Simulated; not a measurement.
# O4Na8, PBE: a self-consistent calculation at fixed positions

Program: an electronic-structure code (development build), plane waves with its own PAW datasets. The cell is a slab in vacuum. It was generated, and needn't be a real material.

## Input

Lengths are in Å, energies in eV and positions fractional. Keys for the starting density, mixing and convergence are left out.

```yaml
crystal:
  lattice:
    - [3.914028, 0.0, 0.0]
    - [2.012583, -3.409096, 0.0]
    - [0.0, 0.0, 29.77514158]
  atoms:
    - { symbol: O, position: [0.144006, 0.19968, 0.33402895] }
    - { symbol: O, position: [0.482493, 0.523874, 0.45077882] }
    - { symbol: O, position: [0.775466, 0.917721, 0.55543079] }
    - { symbol: O, position: [0.13198, 0.243171, 0.66393596] }
    - { symbol: Na, position: [0.519076, 0.522097, 0.36815626] }
    - { symbol: Na, position: [0.826184, 0.854296, 0.46963916] }
    - { symbol: Na, position: [0.102285, 0.269773, 0.58715331] }
    - { symbol: Na, position: [0.451344, 0.644618, 0.68770815] }
    - { symbol: Na, position: [0.811928, 0.813096, 0.31229185] }
    - { symbol: Na, position: [0.168556, 0.197141, 0.42163938] }
    - { symbol: Na, position: [0.440749, 0.544798, 0.5246695] }
    - { symbol: Na, position: [0.808697, 0.908375, 0.63376343] }
kpoints:
  mp_grid: { grid: [5, 5, 1], shift: [0.0, 0.5, 0.0] }
magnetization:
  spin_polarized: false
scf:
  occupations: { method: fermi_dirac }
hamiltonian:
  pseudopotentials: { kind: paw }
  xc: pbe
basis:
  ecutwfc: 420
efield:
  axis: 3
  dipole_correction: true
```

## Result

- Free energy: -14164.4306 eV per cell, -1180.3692 eV per atom (its zero depends on the PAW datasets)
- Energy extrapolated to zero smearing: -14164.4301 eV per cell
- Valence electrons: 96
- k-points at the start of the run: 13
- Spin: not polarised

Electrons near each atom are the smooth valence density's integral over a sphere (radii in Å: O 0.95, Na 1.40). The spheres may overlap, only waves up to 11 Å⁻¹ are summed, and the values aren't ionic charges.

| Atom | Electrons |
|---|---|
| O 1 | 5.54 |
| O 2 | 5.60 |
| O 3 | 5.56 |
| O 4 | 5.57 |
| Na 5 | 8.42 |
| Na 6 | 8.50 |
| Na 7 | 8.47 |
| Na 8 | 8.42 |
| Na 9 | 8.42 |
| Na 10 | 8.43 |
| Na 11 | 8.50 |
| Na 12 | 8.47 |

Long-wave Fourier components of the smooth valence density, as its integral over the cell times exp(-iG·r), in electrons:

| h k l | d, Å | Re | Im |
|---|---|---|---|
| 0 0 1 | 29.775 | -69.5 | 0.38 |
| 0 0 2 | 14.888 | 15.0 | -0.36 |
| 0 0 3 | 9.925 | 20.1 | -0.35 |
| 0 0 4 | 7.444 | -15.0 | 1.74 |
| 0 0 5 | 5.955 | -7.99 | -3.27 |
| 0 0 6 | 4.963 | 15.1 | 4.15 |
| 0 0 7 | 4.254 | 1.11 | -3.85 |
| 0 0 8 | 3.722 | -19.5 | 2.57 |
| 1 1 0 | 3.418 | -2.45 | -0.52 |
| 0 1 0 | 3.409 | -2.52 | 3.99 |
| 1 1 1 | 3.396 | 1.23 | 0.34 |
| 1 1 -1 | 3.396 | -0.40 | -4.28 |
| 0 1 1 | 3.387 | 1.86 | 0.09 |
| 0 1 -1 | 3.387 | 2.74 | -2.91 |

This state isn't known to be the ground state.
